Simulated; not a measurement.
# Cr2F6, r2SCAN +U: a self-consistent calculation at fixed positions

Program: an electronic-structure code (development build), plane waves with its own PAW datasets. The cell is a known structure type with other elements put in, at an estimated volume. It was generated, and needn't be a real material.

## Input

Lengths are in Å, energies in eV and positions fractional. Keys for the starting density, mixing and convergence are left out.

```yaml
crystal:
  lattice:
    - [4.839866, 0.0, 0.0]
    - [-2.419933, 1.397146, 4.072467]
    - [-2.419933, -4.191449, 0.0]
  atoms:
    - { symbol: Cr, position: [0.0, 0.0, 0.0], spin: 3.0 }
    - { symbol: Cr, position: [0.0, 0.5, 0.5], spin: -3.0 }
    - { symbol: F, position: [0.9275, 0.75, 0.25] }
    - { symbol: F, position: [0.0725, 0.75, 0.8225] }
    - { symbol: F, position: [0.5, 0.75, 0.6775] }
    - { symbol: F, position: [0.0725, 0.25, 0.75] }
    - { symbol: F, position: [0.9275, 0.25, 0.1775] }
    - { symbol: F, position: [0.5, 0.25, 0.3225] }
kpoints:
  mp_grid: { grid: [5, 5, 5], shift: [0.0, 0.0, 0.0] }
magnetization:
  spin_polarized: true
scf:
  occupations: { method: fermi_dirac }
hamiltonian:
  pseudopotentials: { kind: paw }
  xc: r2scan
  hubbard:
    projectors: all-electron-ortho-atomic
    sites: [{ species: Cr, l: d, u_eff: 4.68 }]
basis:
  ecutwfc: 500
```

## Result

- Free energy: -11623.6634 eV per cell, -1452.9579 eV per atom (its zero depends on the PAW datasets)
- Energy extrapolated to zero smearing: -11623.6634 eV per cell
- Valence electrons: 70
- k-points at the start of the run: 23
- Spin: collinear
- Total spin moment of the cell: about 0.0 μB

Electrons near each atom are the smooth valence density's integral over a sphere (radii in Å: Cr 1.40, F 0.96). The spheres may overlap, only waves up to 11 Å⁻¹ are summed, and the values aren't ionic charges. The spin moments are the program's own, from other spheres that don't overlap.

| Atom | Electrons | Spin moment, μB |
|---|---|---|
| Cr 1 | 16.30 | 2.24 |
| Cr 2 | 16.30 | -2.24 |
| F 3 | 6.94 | 0.00 |
| F 4 | 6.94 | 0.00 |
| F 5 | 6.94 | 0.00 |
| F 6 | 6.94 | 0.00 |
| F 7 | 6.94 | 0.00 |
| F 8 | 6.94 | 0.00 |

Long-wave Fourier components of the smooth valence density, as its integral over the cell times exp(-iG·r), in electrons:

| h k l | d, Å | Re | Im |
|---|---|---|---|
| 0 1 -1 | 3.456 | 29.2 | 0.00 |
| 1 -1 -1 | 3.456 | 29.2 | 0.00 |
| 1 0 0 | 3.456 | 29.2 | 0.00 |
| 0 1 1 | 2.469 | 8.27 | 0.00 |
| 1 1 -1 | 2.469 | 8.27 | 0.00 |
| 1 -2 0 | 2.469 | 8.27 | 0.00 |
| 1 0 -2 | 2.420 | 4.44 | 0.00 |
| 1 -1 1 | 2.420 | 4.44 | 0.00 |
| 2 -1 -1 | 2.420 | 4.44 | 0.00 |
| 1 0 1 | 2.080 | 14.1 | 0.00 |
| 1 1 -2 | 2.080 | 14.1 | 0.00 |
| 1 -2 1 | 2.080 | -14.1 | 0.00 |
| 1 -1 -2 | 2.080 | -14.1 | 0.00 |
| 2 -2 -1 | 2.080 | 14.1 | 0.00 |

This state isn't known to be the ground state.
